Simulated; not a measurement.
# ReBa2O6Hf, a composed functional: a self-consistent calculation at fixed positions

Program: an electronic-structure code (development build), plane waves with its own PAW datasets. The cell is a known structure type with other elements put in, then strained and with its atoms displaced. It was generated, and needn't be a real material.

## Input

Lengths are in Å, energies in eV and positions fractional. Keys for the starting density, mixing and convergence are left out.

```yaml
crystal:
  lattice:
    - [-0.043837, 5.679075, 0.00119]
    - [5.548623, -0.043837, -0.019255]
    - [2.766068, 2.816774, -3.967804]
  atoms:
    - { symbol: Re, position: [0.021846, 0.965616, 0.982474] }
    - { symbol: Ba, position: [0.732515, 0.280151, 0.52935] }
    - { symbol: Ba, position: [0.25066, 0.714266, 0.493271] }
    - { symbol: O, position: [0.248286, 0.20171, 0.012635] }
    - { symbol: O, position: [0.196026, 0.730415, 0.024547] }
    - { symbol: O, position: [0.773871, 0.80039, 0.96646] }
    - { symbol: O, position: [0.811948, 0.269014, 0.964145] }
    - { symbol: O, position: [0.263414, 0.226167, 0.524639] }
    - { symbol: O, position: [0.763399, 0.788182, 0.44431] }
    - { symbol: Hf, position: [0.51058, 0.513853, 0.981829] }
kpoints:
  mp_grid: { grid: [4, 4, 5], shift: [0.5, 0.5, 0.5] }
magnetization:
  spin_polarized: false
scf:
  occupations: { method: fermi_dirac }
  lower_state_search: "off"
hamiltonian:
  pseudopotentials: { kind: paw }
  xc: { exchange: { b88: 0.68, pbe: 0.32 }, correlation: pbesol }
basis:
  ecutwfc: 420
```

## Result

- Free energy: -42044.5226 eV per cell, -4204.4523 eV per atom (its zero depends on the PAW datasets)
- Energy extrapolated to zero smearing: -42044.4467 eV per cell
- Valence electrons: 97
- k-points at the start of the run: 40
- Spin: not polarised

Electrons near each atom are the smooth valence density's integral over a sphere (radii in Å: Re 1.40, Ba 1.40, O 0.95, Hf 1.40). The spheres may overlap, only waves up to 11 Å⁻¹ are summed, and the values aren't ionic charges.

| Atom | Electrons |
|---|---|
| Re 1 | 16.23 |
| Ba 2 | 7.57 |
| Ba 3 | 7.55 |
| O 4 | 5.81 |
| O 5 | 6.08 |
| O 6 | 5.97 |
| O 7 | 5.76 |
| O 8 | 5.88 |
| O 9 | 5.85 |
| Hf 10 | 24.38 |

Long-wave Fourier components of the smooth valence density, as its integral over the cell times exp(-iG·r), in electrons:

| h k l | d, Å | Re | Im |
|---|---|---|---|
| 1 0 0 | 4.615 | -6.27 | -0.23 |
| 1 0 1 | 4.614 | -7.01 | -1.22 |
| 0 1 1 | 4.558 | -3.85 | 2.76 |
| 0 1 0 | 4.529 | -8.78 | 3.89 |
| 1 -1 0 | 4.000 | 29.9 | -4.29 |
| 0 0 1 | 3.959 | 30.1 | 4.21 |
| 1 1 1 | 3.938 | 30.2 | 1.00 |
| 2 0 1 | 2.839 | 22.8 | -1.19 |
| 1 -1 -1 | 2.821 | 21.2 | -3.81 |
| 1 -1 1 | 2.806 | 21.4 | -0.32 |
| 1 1 2 | 2.798 | 21.1 | 2.47 |
| 1 1 0 | 2.785 | 21.0 | -0.04 |
| 0 2 1 | 2.774 | 20.2 | 2.03 |
| 2 -1 0 | 2.424 | -14.9 | -1.69 |

This state isn't known to be the ground state.
